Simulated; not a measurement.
# Se6Ga4, RPBE: a self-consistent calculation at fixed positions

Program: an electronic-structure code (development build), plane waves with its own PAW datasets. The cell is a slab in vacuum. It was generated, and needn't be a real material.

## Input

Lengths are in Å, energies in eV and positions fractional. Keys for the starting density, mixing and convergence are left out.

```yaml
crystal:
  lattice:
    - [7.109004, 0.0, 0.0]
    - [3.750375, -6.289084, 0.0]
    - [0.0, 0.0, 21.80918367]
  atoms:
    - { symbol: Se, position: [0.851615, 0.844623, 0.48555993] }
    - { symbol: Se, position: [0.56576, 0.463843, 0.54771653] }
    - { symbol: Ga, position: [0.350724, 0.251217, 0.60002596] }
    - { symbol: Ga, position: [0.853632, 0.80679, 0.61025593] }
    - { symbol: Ga, position: [0.916525, 0.256655, 0.59453533] }
    - { symbol: Ga, position: [0.067882, 0.416589, 0.44123934] }
    - { symbol: Se, position: [0.901161, 0.28542, 0.38974407] }
    - { symbol: Se, position: [0.395339, 0.741844, 0.39366606] }
    - { symbol: Se, position: [0.360433, 0.297655, 0.4090922] }
    - { symbol: Se, position: [0.206059, 0.099914, 0.54136637] }
kpoints:
  mp_grid: { grid: [3, 3, 1], shift: [0.5, 0.5, 0.0] }
magnetization:
  spin_polarized: false
scf:
  occupations: { method: fermi_dirac }
  lower_state_search: "off"
hamiltonian:
  pseudopotentials: { kind: paw }
  xc: rpbe
efield:
  axis: 3
  dipole_correction: true
basis:
  ecutwfc: 420
```

## Result

- Free energy: -47999.1848 eV per cell, -4799.9185 eV per atom (its zero depends on the PAW datasets)
- Energy extrapolated to zero smearing: -47999.0178 eV per cell
- Valence electrons: 148
- k-points at the start of the run: 5
- Spin: not polarised

Electrons near each atom are the smooth valence density's integral over a sphere (radii in Å: Se 1.40, Ga 1.40). The spheres may overlap, only waves up to 11 Å⁻¹ are summed, and the values aren't ionic charges.

| Atom | Electrons |
|---|---|
| Se 1 | 14.71 |
| Se 2 | 14.77 |
| Ga 3 | 11.82 |
| Ga 4 | 11.52 |
| Ga 5 | 12.15 |
| Ga 6 | 12.77 |
| Se 7 | 14.85 |
| Se 8 | 14.46 |
| Se 9 | 15.22 |
| Se 10 | 15.26 |

Long-wave Fourier components of the smooth valence density, as its integral over the cell times exp(-iG·r), in electrons:

| h k l | d, Å | Re | Im |
|---|---|---|---|
| 0 0 1 | 21.809 | -127 | -2.95 |
| 0 0 2 | 10.905 | 74.3 | 3.38 |
| 0 0 3 | 7.270 | -11.9 | -0.23 |
| 0 1 0 | 6.289 | -9.14 | -31.4 |
| 1 1 0 | 6.271 | -10.1 | -9.32 |
| 1 0 0 | 6.106 | 11.1 | -7.03 |
| 0 1 1 | 6.043 | 8.43 | 35.1 |
| 0 1 -1 | 6.043 | 6.43 | 17.6 |
| 1 1 1 | 6.027 | 1.25 | 3.06 |
| 1 1 -1 | 6.027 | 17.7 | 11.0 |
| 1 0 1 | 5.880 | -18.4 | 9.10 |
| 1 0 -1 | 5.880 | -1.48 | 3.10 |
| 0 0 4 | 5.452 | -35.9 | -5.42 |
| 0 1 2 | 5.448 | -5.80 | -26.9 |

This state isn't known to be the ground state.
